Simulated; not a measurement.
# Se4Sb4I4, r2SCAN: a self-consistent calculation at fixed positions

Program: an electronic-structure code (development build), plane waves with its own PAW datasets. The cell is a known structure type with other elements put in, at an estimated volume, with no exact symmetry. It was generated, and needn't be a real material.

## Input

Lengths are in Å, energies in eV and positions fractional. Keys for the starting density, mixing and convergence are left out.

```yaml
crystal:
  lattice:
    - [8.7208265, -0.05977725, -0.17836985]
    - [-0.0710732, 10.44617286, -0.00853269]
    - [-0.08583555, -0.00345357, 4.26309214]
  atoms:
    - { symbol: Se, position: [0.855048, 0.059958, 0.26176] }
    - { symbol: Se, position: [0.16234, 0.963773, 0.799358] }
    - { symbol: Se, position: [0.357456, 0.451184, 0.193348] }
    - { symbol: Se, position: [0.676969, 0.55108, 0.732826] }
    - { symbol: Sb, position: [0.091697, 0.116093, 0.250466] }
    - { symbol: Sb, position: [0.917606, 0.871865, 0.713039] }
    - { symbol: Sb, position: [0.61826, 0.339853, 0.245633] }
    - { symbol: Sb, position: [0.359568, 0.619736, 0.769529] }
    - { symbol: I, position: [0.485256, 0.836675, 0.261398] }
    - { symbol: I, position: [0.472769, 0.151925, 0.73864] }
    - { symbol: I, position: [0.990043, 0.686294, 0.258847] }
    - { symbol: I, position: [0.990194, 0.302015, 0.71381] }
kpoints:
  mp_grid: { grid: [2, 2, 4], shift: [0.0, 0.0, 0.0] }
magnetization:
  spin_polarized: false
scf:
  occupations: { method: gaussian, width: 0.0282 }
  lower_state_search: "off"
hamiltonian:
  pseudopotentials: { kind: paw }
  xc: r2scan
basis:
  ecutwfc: 500
```

## Result

- Free energy: -78021.6314 eV per cell, -6501.8026 eV per atom (its zero depends on the PAW datasets)
- Energy extrapolated to zero smearing: -78021.6314 eV per cell
- Valence electrons: 192
- k-points at the start of the run: 12
- Spin: not polarised

Electrons near each atom are the smooth valence density's integral over a sphere (radii in Å: Se 1.40, Sb 1.40, I 1.40). The spheres may overlap, only waves up to 11 Å⁻¹ are summed, and the values aren't ionic charges.

| Atom | Electrons |
|---|---|
| Se 1 | 15.43 |
| Se 2 | 15.27 |
| Se 3 | 15.09 |
| Se 4 | 14.79 |
| Sb 5 | 13.36 |
| Sb 6 | 13.06 |
| Sb 7 | 12.81 |
| Sb 8 | 12.84 |
| I 9 | 15.05 |
| I 10 | 15.05 |
| I 11 | 15.10 |
| I 12 | 15.11 |

Long-wave Fourier components of the smooth valence density, as the integral over the cell of the density times exp(-iG·r), in electrons:

| h k l | d, Å | Re | Im |
|---|---|---|---|
| 0 1 0 | 10.445 | 8.73 | -3.28 |
| 1 0 0 | 8.715 | 5.80 | -3.35 |
| 1 -1 0 | 6.737 | 27.4 | -5.28 |
| 1 1 0 | 6.647 | 34.2 | -2.83 |
| 0 2 0 | 5.223 | 9.45 | -7.04 |
| 1 -2 0 | 4.507 | -1.67 | -1.46 |
| 1 2 0 | 4.453 | -7.68 | -10.5 |
| 2 0 0 | 4.357 | 39.6 | 12.5 |
| 0 0 1 | 4.260 | -0.24 | -0.56 |
| 2 -1 0 | 4.041 | 27.8 | 0.15 |
| 2 1 0 | 4.002 | -0.01 | -4.42 |
| 0 1 -1 | 3.948 | -0.43 | 2.04 |
| 0 1 1 | 3.942 | -4.78 | -1.39 |
| 1 0 -1 | 3.890 | -10.5 | -11.9 |

This state isn't known to be the ground state.
